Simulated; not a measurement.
# Ta6Al2C4, r2SCAN: a self-consistent calculation at fixed positions

Program: an electronic-structure code (development build), plane waves with its own PAW datasets. The cell matches entry 4307744 of the Crystallography Open Database, at 0.977 times its volume per atom.

## Input

Lengths are in Å, energies in eV and positions fractional. Keys for the starting density, mixing and convergence are left out.

```yaml
crystal:
  lattice:
    - [1.532857, 2.654984, 0.0]
    - [-1.532857, 2.654984, 0.0]
    - [0.0, 0.0, 18.985222]
  atoms:
    - { symbol: Ta, position: [0.3333, 0.3334, 0.13418] }
    - { symbol: Ta, position: [0.6666, 0.6667, 0.63418] }
    - { symbol: Ta, position: [0.3333, 0.3334, 0.36582] }
    - { symbol: Ta, position: [0.6667, 0.6667, 0.86582] }
    - { symbol: Ta, position: [0.0, 0.0, 0.5] }
    - { symbol: Ta, position: [0.0, 0.0, 0.0] }
    - { symbol: Al, position: [0.0, 0.0, 0.75] }
    - { symbol: Al, position: [0.0, 0.0, 0.25] }
    - { symbol: C, position: [0.6667, 0.6666, 0.0683] }
    - { symbol: C, position: [0.3334, 0.3333, 0.5683] }
    - { symbol: C, position: [0.6667, 0.6666, 0.4317] }
    - { symbol: C, position: [0.3333, 0.3333, 0.9317] }
kpoints:
  mp_grid: { grid: [7, 7, 1], shift: [0.0, 0.0, 0.5] }
magnetization:
  spin_polarized: false
scf:
  occupations: { method: fermi_dirac }
  lower_state_search: "off"
hamiltonian:
  pseudopotentials: { kind: paw }
  xc: r2scan
basis:
  ecutwfc: 500
```

## Result

- Free energy: -61761.1655 eV per cell, -5146.7638 eV per atom (its zero depends on the PAW datasets)
- Energy extrapolated to zero smearing: -61761.1142 eV per cell
- Valence electrons: 100
- k-points at the start of the run: 16
- Spin: not polarised

Electrons near each atom are the smooth valence density's integral over a sphere (radii in Å: Ta 1.40, Al 1.40, C 1.06). The spheres may overlap, only waves up to 11 Å⁻¹ are summed, and the values aren't ionic charges.

| Atom | Electrons |
|---|---|
| Ta 1 | 11.53 |
| Ta 2 | 11.53 |
| Ta 3 | 11.53 |
| Ta 4 | 11.53 |
| Ta 5 | 11.75 |
| Ta 6 | 11.75 |
| Al 7 | 2.26 |
| Al 8 | 2.26 |
| C 9 | 4.21 |
| C 10 | 4.21 |
| C 11 | 4.21 |
| C 12 | 4.21 |

Long-wave Fourier components of the smooth valence density, as its integral over the cell times exp(-iG·r), in electrons:

| h k l | d, Å | Re | Im |
|---|---|---|---|
| 0 0 2 | 9.493 | 23.2 | 0.00 |
| 0 0 4 | 4.746 | -17.1 | 0.00 |
| 0 0 6 | 3.164 | 13.7 | 0.00 |
| 0 1 0 | 2.655 | -3.62 | 0.00 |
| 1 0 0 | 2.655 | -3.62 | 0.00 |
| 1 1 0 | 2.655 | -3.62 | 0.00 |
| 0 1 1 | 2.629 | -11.3 | 0.01 |
| 0 1 -1 | 2.629 | 11.3 | -0.01 |
| 1 0 1 | 2.629 | -11.3 | 0.00 |
| 1 0 -1 | 2.629 | 11.3 | 0.00 |
| 1 1 1 | 2.629 | 11.3 | 0.00 |
| 1 1 -1 | 2.629 | -11.3 | 0.00 |
| 0 1 2 | 2.557 | 8.83 | 0.00 |
| 0 1 -2 | 2.557 | 8.83 | 0.00 |

This state isn't known to be the ground state.
